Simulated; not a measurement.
# Lu2O8Cr2, r2SCAN: a self-consistent calculation at fixed positions

Program: an electronic-structure code (development build), plane waves with its own PAW datasets. The cell is strained, with displaced atoms. It was generated, and needn't be a real material.

## Input

Lengths are in Å, energies in eV and positions fractional. Keys for the starting density, mixing and convergence are left out.

```yaml
crystal:
  lattice:
    - [-3.472314, 3.561234, 3.035618]
    - [3.526736, -3.564019, 3.100482]
    - [3.47924, 3.570945, -3.038776]
  atoms:
    - { symbol: Lu, position: [0.990359, 0.998735, 0.9961] }
    - { symbol: Lu, position: [0.762958, 0.239033, 0.495374] }
    - { symbol: O, position: [0.524966, 0.325192, 0.190918] }
    - { symbol: O, position: [0.073339, 0.384868, 0.317049] }
    - { symbol: O, position: [0.149409, 0.335642, 0.809234] }
    - { symbol: O, position: [0.072142, 0.748517, 0.671904] }
    - { symbol: O, position: [0.235161, 0.912615, 0.322494] }
    - { symbol: O, position: [0.659618, 0.491628, 0.821574] }
    - { symbol: O, position: [0.600225, 0.931799, 0.674266] }
    - { symbol: O, position: [0.648881, 0.830738, 0.168524] }
    - { symbol: Cr, position: [0.485763, 0.494636, 0.99414] }
    - { symbol: Cr, position: [0.2609, 0.756655, 0.505647] }
kpoints:
  mp_grid: { grid: [4, 4, 4], shift: [0.0, 0.0, 0.0] }
magnetization:
  spin_polarized: false
scf:
  occupations: { method: tetrahedron }
  lower_state_search: "off"
hamiltonian:
  pseudopotentials: { kind: paw }
  xc: r2scan
basis:
  ecutwfc: 500
```

## Result

- Free energy: -40812.1873 eV per cell, -3401.0156 eV per atom (its zero depends on the PAW datasets)
- Valence electrons: 126
- k-points at the start of the run: 36
- Spin: not polarised

Electrons near each atom are the smooth valence density's integral over a sphere (radii in Å: Lu 1.40, O 0.95, Cr 1.40). The spheres may overlap, only waves up to 11 Å⁻¹ are summed, and the values aren't ionic charges.

| Atom | Electrons |
|---|---|
| Lu 1 | 22.80 |
| Lu 2 | 22.93 |
| O 3 | 5.71 |
| O 4 | 5.77 |
| O 5 | 5.87 |
| O 6 | 5.82 |
| O 7 | 5.81 |
| O 8 | 5.83 |
| O 9 | 5.89 |
| O 10 | 5.89 |
| Cr 11 | 17.17 |
| Cr 12 | 16.97 |

Long-wave Fourier components of the smooth valence density, as its integral over the cell times exp(-iG·r), in electrons:

| h k l | d, Å | Re | Im |
|---|---|---|---|
| 0 0 1 | 5.003 | -0.74 | 0.59 |
| 1 -1 0 | 4.993 | -0.64 | 5.26 |
| 0 1 0 | 4.656 | 8.60 | -7.73 |
| 0 1 -1 | 4.653 | 6.25 | 7.93 |
| 1 0 0 | 4.649 | 7.84 | 7.96 |
| 1 0 -1 | 4.575 | 4.52 | -6.87 |
| 1 -1 1 | 3.566 | 64.0 | 0.26 |
| 1 -1 -1 | 3.503 | 64.5 | -2.39 |
| 1 1 -1 | 3.068 | 2.13 | 3.05 |
| 1 0 1 | 2.832 | 0.36 | 0.12 |
| 1 -2 1 | 2.830 | 4.60 | -0.87 |
| 0 1 1 | 2.817 | -1.65 | 1.17 |
| 0 1 -2 | 2.815 | 1.27 | 0.78 |
| 1 -2 0 | 2.815 | -4.22 | -0.28 |

This state isn't known to be the ground state.
